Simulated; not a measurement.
# Mn2Sn2Sr2, PBE: a self-consistent calculation at fixed positions

Program: an electronic-structure code (development build), plane waves with its own PAW datasets. The cell is strained, with displaced atoms. It was generated, and needn't be a real material.

## Input

Lengths are in Å, energies in eV and positions fractional. Keys for the starting density, mixing and convergence are left out.

```yaml
crystal:
  lattice:
    - [4.729836, -0.072604, 0.133052]
    - [-0.072604, 4.814552, -0.091268]
    - [0.22113, -0.151685, 7.869965]
  atoms:
    - { symbol: Mn, position: [0.005375, 0.016439, 0.007246] }
    - { symbol: Mn, position: [0.496439, 0.506279, 0.991391] }
    - { symbol: Sn, position: [0.008418, 0.53246, 0.657063] }
    - { symbol: Sn, position: [0.481891, 0.99683, 0.338815] }
    - { symbol: Sr, position: [0.00141, 0.503732, 0.202564] }
    - { symbol: Sr, position: [0.51382, 0.974937, 0.793023] }
kpoints:
  mp_grid: { grid: [4, 4, 3], shift: [0.5, 0.5, 0.0] }
magnetization:
  spin_polarized: false
scf:
  occupations: { method: fermi_dirac }
  lower_state_search: "off"
hamiltonian:
  pseudopotentials: { kind: paw }
  xc: pbe
basis:
  ecutwfc: 420
```

## Result

- Free energy: -26927.7399 eV per cell, -4487.9567 eV per atom (its zero depends on the PAW datasets)
- Energy extrapolated to zero smearing: -26927.4642 eV per cell
- Valence electrons: 78
- k-points at the start of the run: 24
- Spin: not polarised

Electrons near each atom are the smooth valence density's integral over a sphere (radii in Å: Mn 1.40, Sn 1.40, Sr 1.40). The spheres may overlap, only waves up to 11 Å⁻¹ are summed, and the values aren't ionic charges.

| Atom | Electrons |
|---|---|
| Mn 1 | 14.09 |
| Mn 2 | 14.09 |
| Sn 3 | 12.05 |
| Sn 4 | 12.04 |
| Sr 5 | 8.19 |
| Sr 6 | 8.19 |

Long-wave Fourier components of the smooth valence density, as its integral over the cell times exp(-iG·r), in electrons:

| h k l | d, Å | Re | Im |
|---|---|---|---|
| 0 0 1 | 7.857 | 19.4 | 0.01 |
| 0 1 0 | 4.810 | 0.08 | 2.90 |
| 1 0 0 | 4.723 | 0.08 | -2.01 |
| 0 1 -1 | 4.172 | 2.33 | 4.51 |
| 1 0 1 | 4.150 | -1.19 | 4.17 |
| 0 1 1 | 4.037 | -2.54 | -7.88 |
| 1 0 -1 | 3.952 | 1.01 | -3.50 |
| 0 0 2 | 3.928 | 5.36 | -0.29 |
| 1 -1 0 | 3.420 | -5.98 | 0.47 |
| 1 1 0 | 3.322 | -5.59 | -0.83 |
| 1 -1 1 | 3.215 | 27.1 | 3.23 |
| 1 0 2 | 3.106 | 0.71 | -22.7 |
| 0 1 -2 | 3.099 | -1.51 | -20.2 |
| 1 1 1 | 3.075 | 24.7 | -1.90 |

This state isn't known to be the ground state.
